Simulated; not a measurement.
# O4Ag2Ga2, PBE: a self-consistent calculation at fixed positions

Program: an electronic-structure code (development build), plane waves with its own PAW datasets. The cell matches entry 1509345 of the Crystallography Open Database, at 1.037 times its volume per atom.

## Input

Lengths are in Å, energies in eV and positions fractional. Keys for the starting density, mixing and convergence are left out.

```yaml
crystal:
  lattice:
    - [3.067389, 0.0, 0.0]
    - [-1.533695, 2.65644, 0.0]
    - [0.0, 0.0, 12.519353]
  atoms:
    - { symbol: O, position: [0.3333, 0.6667, 0.0804] }
    - { symbol: O, position: [0.6666, 0.3333, 0.5804] }
    - { symbol: O, position: [0.3333, 0.6667, 0.4196] }
    - { symbol: O, position: [0.6667, 0.3334, 0.9196] }
    - { symbol: Ag, position: [0.3333, 0.6667, 0.25] }
    - { symbol: Ag, position: [0.6666, 0.3333, 0.75] }
    - { symbol: Ga, position: [0.0, 0.0, 0.0] }
    - { symbol: Ga, position: [0.0, 0.0, 0.5] }
kpoints:
  mp_grid: { grid: [7, 7, 2], shift: [0.0, 0.0, 0.0] }
magnetization:
  spin_polarized: false
scf:
  occupations: { method: fermi_dirac }
  lower_state_search: "off"
hamiltonian:
  pseudopotentials: { kind: paw }
  xc: pbe
basis:
  ecutwfc: 420
```

## Result

- Free energy: -25016.7453 eV per cell, -3127.0932 eV per atom (its zero depends on the PAW datasets)
- Energy extrapolated to zero smearing: -25016.7431 eV per cell
- Valence electrons: 88
- k-points at the start of the run: 50
- Spin: not polarised

Electrons near each atom are the smooth valence density's integral over a sphere (radii in Å: O 0.95, Ag 1.40, Ga 1.40). The spheres may overlap, only waves up to 11 Å⁻¹ are summed, and the values aren't ionic charges.

| Atom | Electrons |
|---|---|
| O 1 | 5.71 |
| O 2 | 5.71 |
| O 3 | 5.71 |
| O 4 | 5.71 |
| Ag 5 | 18.06 |
| Ag 6 | 18.06 |
| Ga 7 | 12.59 |
| Ga 8 | 12.59 |

Long-wave Fourier components of the smooth valence density, as the integral over the cell of the density times exp(-iG·r), in electrons:

| h k l | d, Å | Re | Im |
|---|---|---|---|
| 0 0 2 | 6.260 | 1.10 | 0.00 |
| 0 0 4 | 3.130 | 36.5 | 0.00 |
| 0 1 0 | 2.656 | -2.81 | 0.00 |
| 1 -1 0 | 2.656 | -2.81 | -0.01 |
| 1 0 0 | 2.656 | -2.81 | 0.00 |
| 0 1 1 | 2.599 | 26.2 | 0.00 |
| 0 1 -1 | 2.599 | -26.2 | 0.00 |
| 1 -1 1 | 2.599 | 26.1 | 0.01 |
| 1 -1 -1 | 2.599 | -26.1 | -0.01 |
| 1 0 1 | 2.599 | -26.1 | -0.01 |
| 1 0 -1 | 2.599 | 26.2 | 0.01 |
| 0 1 2 | 2.445 | 22.6 | 0.00 |
| 0 1 -2 | 2.445 | 22.6 | 0.00 |
| 1 -1 2 | 2.445 | 22.6 | 0.00 |

This state isn't known to be the ground state.
